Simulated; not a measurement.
# EuLi5V4, PBE: a self-consistent calculation at fixed positions

Program: an electronic-structure code (development build), plane waves with its own PAW datasets. The cell is a known structure type with other elements put in, at an estimated volume. It was generated, and needn't be a real material.

## Input

Lengths are in Å, energies in eV and positions fractional. Keys for the starting density, mixing and convergence are left out.

```yaml
crystal:
  lattice:
    - [4.37999428, 0.0, 0.0]
    - [-2.18999714, 3.79318728, 0.0]
    - [-2.18999714, 1.2643961, 9.83251115]
  atoms:
    - { symbol: Eu, position: [0.499, 0.501, 0.497], spin: 7.0 }
    - { symbol: Li, position: [0.591, 0.409, 0.773] }
    - { symbol: Li, position: [0.939, 0.061, 0.817] }
    - { symbol: V, position: [0.7673, 0.2327, 0.3019], spin: 2.0 }
    - { symbol: V, position: [0.6785, 0.3215, 0.0355], spin: 2.0 }
    - { symbol: Li, position: [0.855, 0.145, 0.565] }
    - { symbol: V, position: [0.2213, 0.7787, 0.6639], spin: 2.0 }
    - { symbol: Li, position: [0.06, 0.94, 0.18] }
    - { symbol: V, position: [0.3137, 0.6863, 0.9411], spin: 2.0 }
    - { symbol: Li, position: [0.138, 0.862, 0.414] }
kpoints:
  mp_grid: { grid: [5, 5, 2], shift: [0.5, 0.5, 0.0] }
magnetization:
  spin_polarized: true
scf:
  occupations: { method: fermi_dirac }
hamiltonian:
  pseudopotentials: { kind: paw }
  xc: pbe
basis:
  ecutwfc: 420
```

## Result

- Free energy: -21430.3594 eV per cell, -2143.0359 eV per atom (its zero depends on the PAW datasets)
- Energy extrapolated to zero smearing: -21430.1481 eV per cell
- Valence electrons: 84
- k-points at the start of the run: 18
- Spin: collinear
- Total spin moment of the cell: about 6.6 μB

Electrons near each atom are the smooth valence density's integral over a sphere (radii in Å: Eu 1.40, Li 1.40, V 1.40). The spheres may overlap, only waves up to 11 Å⁻¹ are summed, and the values aren't ionic charges. The spin moments are the program's own, from other spheres that don't overlap.

| Atom | Electrons | Spin moment, μB |
|---|---|---|
| Eu 1 | 15.10 | 6.55 |
| Li 2 | 3.06 | 0.06 |
| Li 3 | 2.90 | -0.04 |
| V 4 | 11.93 | -2.36 |
| V 5 | 11.98 | 1.94 |
| Li 6 | 3.32 | 0.05 |
| V 7 | 12.05 | 1.93 |
| Li 8 | 2.78 | -0.01 |
| V 9 | 11.94 | -1.94 |
| Li 10 | 3.30 | 0.00 |

Long-wave Fourier components of the smooth valence density, as its integral over the cell times exp(-iG·r), in electrons:

| h k l | d, Å | Re | Im |
|---|---|---|---|
| 0 0 1 | 9.832 | -4.90 | 2.83 |
| 0 0 2 | 4.916 | 14.8 | 1.19 |
| 1 0 0 | 3.762 | -11.8 | 1.07 |
| 1 -1 -1 | 3.762 | -11.8 | -1.07 |
| 0 1 0 | 3.762 | -11.8 | -1.07 |
| 1 0 -1 | 3.674 | -16.2 | 3.66 |
| 1 -1 0 | 3.674 | -16.2 | -3.67 |
| 0 1 1 | 3.674 | -16.2 | -3.66 |
| 1 0 1 | 3.373 | 18.5 | 0.40 |
| 1 -1 -2 | 3.373 | 18.5 | -0.40 |
| 0 1 -1 | 3.373 | 18.5 | -0.40 |
| 0 0 3 | 3.277 | 11.3 | 5.24 |
| 1 0 -2 | 3.191 | -13.9 | -0.31 |
| 1 -1 1 | 3.191 | -13.9 | 0.31 |

A later search on this cell and these settings reached a state 2.4 meV per atom lower, so the state above isn't the ground state.
